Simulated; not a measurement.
# NF3, revPBE: a self-consistent calculation at fixed positions

Program: an electronic-structure code (development build), plane waves with its own PAW datasets. The system is an isolated atom, molecule or cluster in a periodic box.

## Input

Lengths are in Å, energies in eV and positions fractional. Keys for the starting density, mixing and convergence are left out.

```yaml
crystal:
  lattice:
    - [8.988646, 0.0, 0.0]
    - [0.0, 8.959829, 0.0]
    - [0.0, 0.0, 9.502709]
  atoms:
    - { symbol: "N", position: [0.518919747, 0.552183576, 0.48591203] }
    - { symbol: F, position: [0.447995329, 0.521715288, 0.604675194] }
    - { symbol: F, position: [0.582066464, 0.419277737, 0.466548032] }
    - { symbol: F, position: [0.417933536, 0.580722263, 0.395324806] }
kpoints:
  mp_grid: { grid: [1, 1, 1], shift: [0.0, 0.0, 0.0] }
magnetization:
  spin_polarized: false
scf:
  occupations: { method: fermi_dirac }
  lower_state_search: "off"
hamiltonian:
  pseudopotentials: { kind: paw }
  xc: revpbe
basis:
  ecutwfc: 420
```

## Result

- Free energy: -2807.9690 eV per cell, -701.9922 eV per atom (its zero depends on the PAW datasets)
- Energy extrapolated to zero smearing: -2807.9690 eV per cell
- Valence electrons: 26
- k-points at the start of the run: 1
- Spin: not polarised

Electrons near each atom are the smooth valence density's integral over a sphere (radii in Å: N 1.02, F 0.96). The spheres may overlap, only waves up to 11 Å⁻¹ are summed, and the values aren't ionic charges.

| Atom | Electrons |
|---|---|
| N 1 | 6.30 |
| F 2 | 6.89 |
| F 3 | 6.87 |
| F 4 | 6.94 |

Long-wave Fourier components of the smooth valence density, as its integral over the cell times exp(-iG·r), in electrons:

| h k l | d, Å | Re | Im |
|---|---|---|---|
| 0 0 1 | 9.503 | -22.1 | -1.80 |
| 1 0 0 | 8.989 | -22.9 | -1.58 |
| 0 1 0 | 8.960 | -23.0 | 2.43 |
| 1 0 1 | 6.530 | 19.5 | 1.73 |
| 1 0 -1 | 6.530 | 19.4 | -0.75 |
| 0 1 1 | 6.519 | 20.4 | -0.48 |
| 0 1 -1 | 6.519 | 18.7 | -2.62 |
| 1 1 0 | 6.346 | 23.5 | -0.70 |
| 1 -1 0 | 6.346 | 17.0 | 3.82 |
| 1 1 1 | 5.277 | -20.8 | -0.79 |
| 1 1 -1 | 5.277 | -19.0 | 2.60 |
| 1 -1 1 | 5.277 | -14.0 | -1.64 |
| 1 -1 -1 | 5.277 | -15.0 | -2.51 |
| 0 0 2 | 4.751 | 12.8 | 3.21 |

This state isn't known to be the ground state.
